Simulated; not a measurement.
# Tl2Ti2P2S10, PBE: a self-consistent calculation at fixed positions

Program: an electronic-structure code (development build), plane waves with its own PAW datasets. The cell is strained, with displaced atoms. It was generated, and needn't be a real material.

## Input

Lengths are in Å, energies in eV and positions fractional. Keys for the starting density, mixing and convergence are left out.

```yaml
crystal:
  lattice:
    - [6.36209, -0.046991, 0.016023]
    - [-0.294791, 7.094492, 0.063708]
    - [-1.180986, -2.495515, 8.744431]
  atoms:
    - { symbol: Tl, position: [0.2817, 0.316289, 0.567689] }
    - { symbol: Tl, position: [0.715521, 0.684436, 0.451065] }
    - { symbol: Ti, position: [0.515421, 0.27035, 0.996745] }
    - { symbol: Ti, position: [0.507085, 0.723992, 0.002052] }
    - { symbol: P, position: [0.702453, 0.109722, 0.286244] }
    - { symbol: P, position: [0.279218, 0.873878, 0.72126] }
    - { symbol: S, position: [0.410897, 0.051941, 0.165725] }
    - { symbol: S, position: [0.599911, 0.952819, 0.829525] }
    - { symbol: S, position: [0.34985, 0.54303, 0.118679] }
    - { symbol: S, position: [0.65649, 0.449339, 0.879757] }
    - { symbol: S, position: [0.855944, 0.296312, 0.174607] }
    - { symbol: S, position: [0.160056, 0.692434, 0.817227] }
    - { symbol: S, position: [0.172038, 0.175948, 0.829097] }
    - { symbol: S, position: [0.84987, 0.830716, 0.156686] }
    - { symbol: S, position: [0.782611, 0.177345, 0.49699] }
    - { symbol: S, position: [0.217955, 0.817803, 0.493129] }
kpoints:
  mp_grid: { grid: [3, 3, 2], shift: [0.5, 0.0, 0.0] }
magnetization:
  spin_polarized: false
scf:
  occupations: { method: fermi_dirac }
  lower_state_search: "off"
hamiltonian:
  pseudopotentials: { kind: paw }
  xc: pbe
basis:
  ecutwfc: 420
```

## Result

- Free energy: -38429.3975 eV per cell, -2401.8373 eV per atom (its zero depends on the PAW datasets)
- Energy extrapolated to zero smearing: -38429.3953 eV per cell
- Valence electrons: 120
- k-points at the start of the run: 10
- Spin: not polarised

Electrons near each atom are the smooth valence density's integral over a sphere (radii in Å: Tl 1.40, Ti 1.40, P 1.39, S 1.32). The spheres may overlap, only waves up to 11 Å⁻¹ are summed, and the values aren't ionic charges.

| Atom | Electrons |
|---|---|
| Tl 1 | 11.13 |
| Tl 2 | 11.11 |
| Ti 3 | 11.28 |
| Ti 4 | 11.19 |
| P 5 | 5.60 |
| P 6 | 5.53 |
| S 7 | 5.54 |
| S 8 | 5.42 |
| S 9 | 5.43 |
| S 10 | 5.50 |
| S 11 | 5.33 |
| S 12 | 5.57 |
| S 13 | 5.28 |
| S 14 | 5.24 |
| S 15 | 5.57 |
| S 16 | 5.39 |

Long-wave Fourier components of the smooth valence density, as its integral over the cell times exp(-iG·r), in electrons:

| h k l | d, Å | Re | Im |
|---|---|---|---|
| 0 0 1 | 8.770 | 11.2 | 1.53 |
| 0 1 0 | 6.836 | -0.40 | -0.28 |
| 1 0 0 | 6.290 | -27.9 | 1.05 |
| 0 1 -1 | 6.261 | -2.53 | 0.30 |
| 1 0 -1 | 5.494 | -38.1 | 1.71 |
| 1 -1 0 | 4.837 | 6.99 | 0.38 |
| 0 1 1 | 4.806 | -0.04 | -1.63 |
| 1 0 1 | 4.799 | -2.75 | 0.79 |
| 1 1 -1 | 4.492 | 7.35 | 1.28 |
| 1 1 0 | 4.446 | -1.85 | 0.88 |
| 1 -1 1 | 4.385 | -3.54 | 0.54 |
| 0 0 2 | 4.385 | 22.3 | -1.47 |
| 0 1 -2 | 4.240 | -4.44 | 0.72 |
| 1 -1 -1 | 4.100 | -9.92 | -1.35 |

This state isn't known to be the ground state.
